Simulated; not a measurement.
# Cs2La2Cd2Ge6, a composed functional: a self-consistent calculation at fixed positions

Program: an electronic-structure code (development build), plane waves with its own PAW datasets. The cell is a known structure type with other elements put in, at an estimated volume, with no exact symmetry. It was generated, and needn't be a real material.

## Input

Lengths are in Å, energies in eV and positions fractional. Keys for the starting density, mixing and convergence are left out.

```yaml
crystal:
  lattice:
    - [4.24567971, -0.00734519, 0.0172615]
    - [2.13606059, -7.75554574, 0.06626753]
    - [-0.04527578, 0.08398014, -10.98001341]
  atoms:
    - { symbol: Cs, position: [0.743148, 0.502255, 0.732487] }
    - { symbol: Cs, position: [0.275099, 0.50347, 0.264186] }
    - { symbol: La, position: [0.053181, 0.999107, 0.488402] }
    - { symbol: La, position: [0.951257, 0.999769, 0.001288] }
    - { symbol: Cd, position: [0.48284, 0.07431, 0.765718] }
    - { symbol: Cd, position: [0.561365, 0.92795, 0.246607] }
    - { symbol: Ge, position: [0.079932, 0.871146, 0.745304] }
    - { symbol: Ge, position: [0.919838, 0.1554, 0.245568] }
    - { symbol: Ge, position: [0.322193, 0.254245, 0.519655] }
    - { symbol: Ge, position: [0.639685, 0.764894, 0.027381] }
    - { symbol: Ge, position: [0.560881, 0.739916, 0.453335] }
    - { symbol: Ge, position: [0.371001, 0.278689, 0.943966] }
kpoints:
  mp_grid: { grid: [5, 3, 2], shift: [0.5, 0.5, 0.5] }
magnetization:
  spin_polarized: false
scf:
  occupations: { method: fermi_dirac }
  lower_state_search: "off"
hamiltonian:
  pseudopotentials: { kind: paw }
  xc: { exchange: r2scan, correlation: pbesol }
basis:
  ecutwfc: 500
```

## Result

- Free energy: -66341.2142 eV per cell, -5528.4345 eV per atom (its zero depends on the PAW datasets)
- Energy extrapolated to zero smearing: -66341.0519 eV per cell
- Valence electrons: 164
- k-points at the start of the run: 15
- Spin: not polarised

Electrons near each atom are the smooth valence density's integral over a sphere (radii in Å: Cs 1.40, La 1.40, Cd 1.40, Ge 1.40). The spheres may overlap, only waves up to 11 Å⁻¹ are summed, and the values aren't ionic charges.

| Atom | Electrons |
|---|---|
| Cs 1 | 6.72 |
| Cs 2 | 6.72 |
| La 3 | 8.46 |
| La 4 | 8.42 |
| Cd 5 | 18.92 |
| Cd 6 | 18.86 |
| Ge 7 | 12.86 |
| Ge 8 | 12.84 |
| Ge 9 | 12.78 |
| Ge 10 | 12.88 |
| Ge 11 | 12.86 |
| Ge 12 | 12.76 |

Long-wave Fourier components of the smooth valence density, as its integral over the cell times exp(-iG·r), in electrons:

| h k l | d, Å | Re | Im |
|---|---|---|---|
| 0 0 1 | 10.979 | 0.36 | -0.82 |
| 0 1 0 | 7.751 | 51.1 | -1.12 |
| 0 1 -1 | 6.378 | -4.62 | -0.06 |
| 0 1 1 | 6.288 | 11.3 | -0.09 |
| 0 0 2 | 5.489 | -12.5 | 9.67 |
| 0 1 -2 | 4.512 | -25.4 | 1.28 |
| 0 1 2 | 4.448 | -17.9 | 2.24 |
| 1 1 0 | 4.098 | -26.8 | -0.17 |
| 1 0 0 | 4.091 | -30.5 | -1.24 |
| 0 2 0 | 3.876 | -8.45 | 5.43 |
| 1 1 -1 | 3.854 | 9.88 | 11.5 |
| 1 0 -1 | 3.839 | -16.8 | 10.4 |
| 1 0 1 | 3.829 | 14.5 | 10.5 |
| 1 1 1 | 3.825 | -17.7 | 10.9 |

This state isn't known to be the ground state.
